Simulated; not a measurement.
# I2O4Sr2Sb2, r2SCAN: a self-consistent calculation at fixed positions

Program: an electronic-structure code (development build), plane waves with its own PAW datasets. The cell is a known structure type with other elements put in, then strained and with its atoms displaced. It was generated, and needn't be a real material.

## Input

Lengths are in Å, energies in eV and positions fractional. Keys for the starting density, mixing and convergence are left out.

```yaml
crystal:
  lattice:
    - [6.002711, -0.022537, -0.042003]
    - [3.027327, -6.878812, -0.125883]
    - [0.04103, -0.088904, -5.625712]
  atoms:
    - { symbol: I, position: [0.748054, 0.509958, 0.75208] }
    - { symbol: I, position: [0.243245, 0.49204, 0.253635] }
    - { symbol: O, position: [0.252313, 0.995836, 0.999851] }
    - { symbol: O, position: [0.75569, 0.996894, 0.50129] }
    - { symbol: O, position: [0.756426, 0.998698, 0.988327] }
    - { symbol: O, position: [0.249786, 0.001157, 0.495924] }
    - { symbol: Sr, position: [0.416647, 0.188634, 0.746855] }
    - { symbol: Sr, position: [0.595304, 0.803149, 0.251888] }
    - { symbol: Sb, position: [0.078673, 0.848365, 0.752878] }
    - { symbol: Sb, position: [0.934311, 0.145427, 0.24049] }
kpoints:
  mp_grid: { grid: [4, 3, 3], shift: [0.0, 0.5, 0.0] }
magnetization:
  spin_polarized: false
scf:
  occupations: { method: fermi_dirac, width: 0.0344 }
  lower_state_search: "off"
hamiltonian:
  pseudopotentials: { kind: paw }
  xc: r2scan
basis:
  ecutwfc: 500
```

## Result

- Free energy: -37447.5004 eV per cell, -3744.7500 eV per atom (its zero depends on the PAW datasets)
- Energy extrapolated to zero smearing: -37447.5004 eV per cell
- Valence electrons: 108
- k-points at the start of the run: 19
- Spin: not polarised

Electrons near each atom are the smooth valence density's integral over a sphere (radii in Å: I 1.40, O 0.95, Sr 1.40, Sb 1.40). The spheres may overlap, only waves up to 11 Å⁻¹ are summed, and the values aren't ionic charges.

| Atom | Electrons |
|---|---|
| I 1 | 15.15 |
| I 2 | 15.15 |
| O 3 | 5.65 |
| O 4 | 5.63 |
| O 5 | 5.64 |
| O 6 | 5.63 |
| Sr 7 | 8.10 |
| Sr 8 | 8.07 |
| Sb 9 | 12.78 |
| Sb 10 | 12.78 |

Long-wave Fourier components of the smooth valence density, as its integral over the cell times exp(-iG·r), in electrons:

| h k l | d, Å | Re | Im |
|---|---|---|---|
| 0 1 0 | 6.865 | 14.1 | 0.91 |
| 0 0 1 | 5.623 | 0.55 | 0.35 |
| 1 1 0 | 5.514 | 7.96 | -0.35 |
| 1 0 0 | 5.485 | 10.0 | -0.40 |
| 0 1 1 | 4.418 | -6.56 | 0.12 |
| 0 1 -1 | 4.285 | 7.62 | -0.45 |
| 1 1 1 | 3.988 | 8.17 | 0.13 |
| 1 0 1 | 3.928 | -8.72 | -0.65 |
| 1 0 -1 | 3.925 | 10.4 | 1.88 |
| 1 1 -1 | 3.888 | -5.94 | -1.54 |
| 1 2 0 | 3.652 | 9.37 | 0.09 |
| 1 -1 0 | 3.627 | 6.96 | -0.32 |
| 0 2 0 | 3.432 | 28.2 | -0.48 |
| 1 2 1 | 3.111 | -48.0 | -0.45 |

This state isn't known to be the ground state.
